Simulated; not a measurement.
# AgInLi2, a composed functional: a self-consistent calculation at fixed positions

Program: an electronic-structure code (development build), plane waves with its own PAW datasets. The cell is a known structure type with other elements put in, at an estimated volume. It was generated, and needn't be a real material.

## Input

Lengths are in Å, energies in eV and positions fractional. Keys for the starting density, mixing and convergence are left out.

```yaml
crystal:
  lattice:
    - [0.0, 3.284353, 3.284353]
    - [3.284353, 0.0, 3.284353]
    - [3.284353, 3.284353, 0.0]
  atoms:
    - { symbol: Ag, position: [0.75, 0.75, 0.75] }
    - { symbol: In, position: [0.0, 0.0, 0.0] }
    - { symbol: Li, position: [0.25, 0.25, 0.25] }
    - { symbol: Li, position: [0.5, 0.5, 0.5] }
kpoints:
  mp_grid: { grid: [3, 3, 3], shift: [0, 0, 0] }
magnetization:
  spin_polarized: false
scf:
  occupations: { method: fermi_dirac }
hamiltonian:
  pseudopotentials: { kind: paw }
  xc:
    exchange: hjs_pbesol
    correlation: pbesol
    exx: { coeff: 0.292, omega: 0.211 }
basis:
  ecutwfc: 420
```

## Result

The hybrid ran on the mesh above. Its free energy and density were then corrected to a 5×5×5 mesh, by adding the change that a PBEsol run showed between the two meshes.

- Free energy: -13509.2934 eV per cell, -3377.3233 eV per atom (its zero depends on the PAW datasets)
- Valence electrons: 38
- k-points at the start of the run: 4
- Spin: not polarised

Electrons near each atom are the smooth valence density's integral over a sphere (radii in Å: Ag 1.40, In 1.40, Li 1.40). The spheres may overlap, only waves up to 11 Å⁻¹ are summed, and the values aren't ionic charges.

| Atom | Electrons |
|---|---|
| Ag 1 | 18.12 |
| In 2 | 11.50 |
| Li 3 | 2.69 |
| Li 4 | 2.66 |

Long-wave Fourier components of the smooth valence density, as its integral over the cell times exp(-iG·r), in electrons:

| h k l | d, Å | Re | Im |
|---|---|---|---|
| 0 1 0 | 3.792 | 6.93 | 12.5 |
| 1 0 0 | 3.792 | 6.93 | 12.5 |
| 0 0 1 | 3.792 | 6.93 | 12.5 |
| 1 1 1 | 3.792 | 6.93 | -12.5 |
| 0 1 1 | 3.284 | -5.30 | 0.00 |
| 1 0 1 | 3.284 | -5.30 | 0.00 |
| 1 1 0 | 3.284 | -5.30 | 0.00 |
| 1 -1 0 | 2.322 | 18.9 | 0.00 |
| 0 1 -1 | 2.322 | 18.9 | 0.00 |
| 1 0 -1 | 2.322 | 18.9 | 0.00 |
| 1 2 1 | 2.322 | 18.9 | 0.00 |
| 2 1 1 | 2.322 | 18.9 | 0.00 |
| 1 1 2 | 2.322 | 18.9 | 0.00 |
| 0 2 1 | 1.980 | 3.19 | -6.74 |

This state isn't known to be the ground state.
